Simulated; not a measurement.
# WSr2N6Ni, a composed functional +U: a self-consistent calculation at fixed positions

Program: an electronic-structure code (development build), plane waves with its own PAW datasets. The cell is a known structure type with other elements put in, at an estimated volume. It was generated, and needn't be a real material.

## Input

Lengths are in Å, energies in eV and positions fractional. Keys for the starting density, mixing and convergence are left out.

```yaml
crystal:
  lattice:
    - [0.0, 3.998841, 3.998841]
    - [3.998841, 0.0, 3.998841]
    - [3.998841, 3.998841, 0.0]
  atoms:
    - { symbol: W, position: [0.0, 0.0, 0.0] }
    - { symbol: Sr, position: [0.25, 0.25, 0.25] }
    - { symbol: Sr, position: [0.75, 0.75, 0.75] }
    - { symbol: "N", position: [0.75, 0.25, 0.25] }
    - { symbol: "N", position: [0.25, 0.75, 0.25] }
    - { symbol: "N", position: [0.25, 0.75, 0.75] }
    - { symbol: "N", position: [0.75, 0.25, 0.75] }
    - { symbol: "N", position: [0.25, 0.25, 0.75] }
    - { symbol: "N", position: [0.75, 0.75, 0.25] }
    - { symbol: Ni, position: [0.5, 0.5, 0.5] }
kpoints:
  mp_grid: { grid: [4, 4, 4], shift: [0.0, 0.0, 0.0] }
magnetization:
  spin_polarized: false
scf:
  occupations: { method: gaussian, width: 0.0167 }
  lower_state_search: "off"
hamiltonian:
  pseudopotentials: { kind: paw }
  xc:
    exchange: { pbe: { weight: 1.0, kappa: 0.512, mu: 0.2233 } }
    correlation: lyp
  hubbard:
    projectors: atomic
    sites:
      - { species: Ni, l: d, u_eff: 4.05 }
      - { species: W, l: d, u_eff: 3.99 }
basis:
  ecutwfc: 420
```

## Result

- Free energy: -25568.9079 eV per cell, -2556.8908 eV per atom (its zero depends on the PAW datasets)
- Energy extrapolated to zero smearing: -25568.9069 eV per cell
- Valence electrons: 82
- k-points at the start of the run: 8
- Spin: not polarised

Electrons near each atom are the smooth valence density's integral over a sphere (radii in Å: W 1.40, Sr 1.40, N 1.02, Ni 1.38). The spheres may overlap, only waves up to 11 Å⁻¹ are summed, and the values aren't ionic charges.

| Atom | Electrons |
|---|---|
| W 1 | 13.20 |
| Sr 2 | 8.06 |
| Sr 3 | 8.06 |
| N 4 | 4.73 |
| N 5 | 4.73 |
| N 6 | 4.73 |
| N 7 | 4.73 |
| N 8 | 4.73 |
| N 9 | 4.73 |
| Ni 10 | 18.32 |

Eigenvalues of the Hubbard occupation matrices (for one spin):

- W 1 5d: 0.63 0.63 0.63 0.72 0.72
- Ni 10 3d: 0.70 0.70 0.99 0.99 0.99

Long-wave Fourier components of the smooth valence density, as its integral over the cell times exp(-iG·r), in electrons:

| h k l | d, Å | Re | Im |
|---|---|---|---|
| 0 0 1 | 4.617 | -5.41 | 0.00 |
| 0 1 0 | 4.617 | -5.41 | 0.00 |
| 1 0 0 | 4.617 | -5.41 | 0.00 |
| 1 1 1 | 4.617 | -5.41 | 0.00 |
| 0 1 1 | 3.999 | 20.1 | 0.00 |
| 1 0 1 | 3.999 | 20.1 | 0.00 |
| 1 1 0 | 3.999 | 20.1 | 0.00 |
| 0 1 -1 | 2.828 | 22.0 | 0.00 |
| 1 0 -1 | 2.828 | 22.0 | 0.00 |
| 1 1 2 | 2.828 | 22.0 | 0.00 |
| 1 2 1 | 2.828 | 22.0 | 0.00 |
| 1 -1 0 | 2.828 | 22.0 | 0.00 |
| 2 1 1 | 2.828 | 22.0 | 0.00 |
| 1 1 -1 | 2.411 | -6.58 | 0.00 |

This state isn't known to be the ground state.
